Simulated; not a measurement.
# Au4Sn4, PBE: a self-consistent calculation at fixed positions

Program: an electronic-structure code (development build), plane waves with its own PAW datasets. The cell is disordered. It was generated, and needn't be a real material.

## Input

Lengths are in Å, energies in eV and positions fractional. Keys for the starting density, mixing and convergence are left out.

```yaml
crystal:
  lattice:
    - [6.513863, -0.155429, 0.603964]
    - [-0.712853, 4.599356, -0.825985]
    - [0.36634, 1.732637, 5.644254]
  atoms:
    - { symbol: Au, position: [0.020472, 0.453633, 0.65895] }
    - { symbol: Au, position: [0.443557, 0.831518, 0.309037] }
    - { symbol: Au, position: [0.246683, 0.005594, 0.712627] }
    - { symbol: Au, position: [0.802312, 0.887917, 0.529766] }
    - { symbol: Sn, position: [0.831365, 0.96447, 0.994008] }
    - { symbol: Sn, position: [0.78752, 0.417455, 0.268513] }
    - { symbol: Sn, position: [0.563679, 0.413011, 0.856104] }
    - { symbol: Sn, position: [0.184791, 0.227062, 0.189732] }
kpoints:
  mp_grid: { grid: [3, 4, 3], shift: [0.5, 0.0, 0.0] }
magnetization:
  spin_polarized: false
scf:
  occupations: { method: fermi_dirac }
  lower_state_search: "off"
hamiltonian:
  pseudopotentials: { kind: paw }
  xc: pbe
basis:
  ecutwfc: 420
```

## Result

- Free energy: -76692.4424 eV per cell, -9586.5553 eV per atom (its zero depends on the PAW datasets)
- Energy extrapolated to zero smearing: -76692.3825 eV per cell
- Valence electrons: 132
- k-points at the start of the run: 19
- Spin: not polarised

Electrons near each atom are the smooth valence density's integral over a sphere (radii in Å: Au 1.40, Sn 1.40). The spheres may overlap, only waves up to 11 Å⁻¹ are summed, and the values aren't ionic charges.

| Atom | Electrons |
|---|---|
| Au 1 | 17.84 |
| Au 2 | 17.79 |
| Au 3 | 17.80 |
| Au 4 | 17.93 |
| Sn 5 | 12.39 |
| Sn 6 | 12.34 |
| Sn 7 | 12.22 |
| Sn 8 | 12.24 |

Long-wave Fourier components of the smooth valence density, as its integral over the cell times exp(-iG·r), in electrons:

| h k l | d, Å | Re | Im |
|---|---|---|---|
| 1 0 0 | 6.335 | 9.11 | 6.90 |
| 0 0 1 | 5.797 | -13.0 | 4.70 |
| 1 0 1 | 4.685 | -1.01 | 12.8 |
| 0 1 0 | 4.596 | 13.3 | -0.82 |
| 1 -1 0 | 4.154 | 4.47 | 2.82 |
| 1 0 -1 | 3.959 | -13.0 | -13.1 |
| 0 1 1 | 3.875 | 0.58 | -16.2 |
| 1 -1 -1 | 3.404 | -3.83 | -10.1 |
| 1 1 0 | 3.399 | -13.5 | -19.2 |
| 0 1 -1 | 3.379 | -6.33 | -12.7 |
| 1 -1 1 | 3.350 | 27.6 | -1.17 |
| 1 1 1 | 3.216 | 3.10 | 6.99 |
| 2 0 0 | 3.167 | -12.6 | 10.7 |
| 2 0 1 | 2.999 | 11.7 | -2.62 |

This state isn't known to be the ground state.
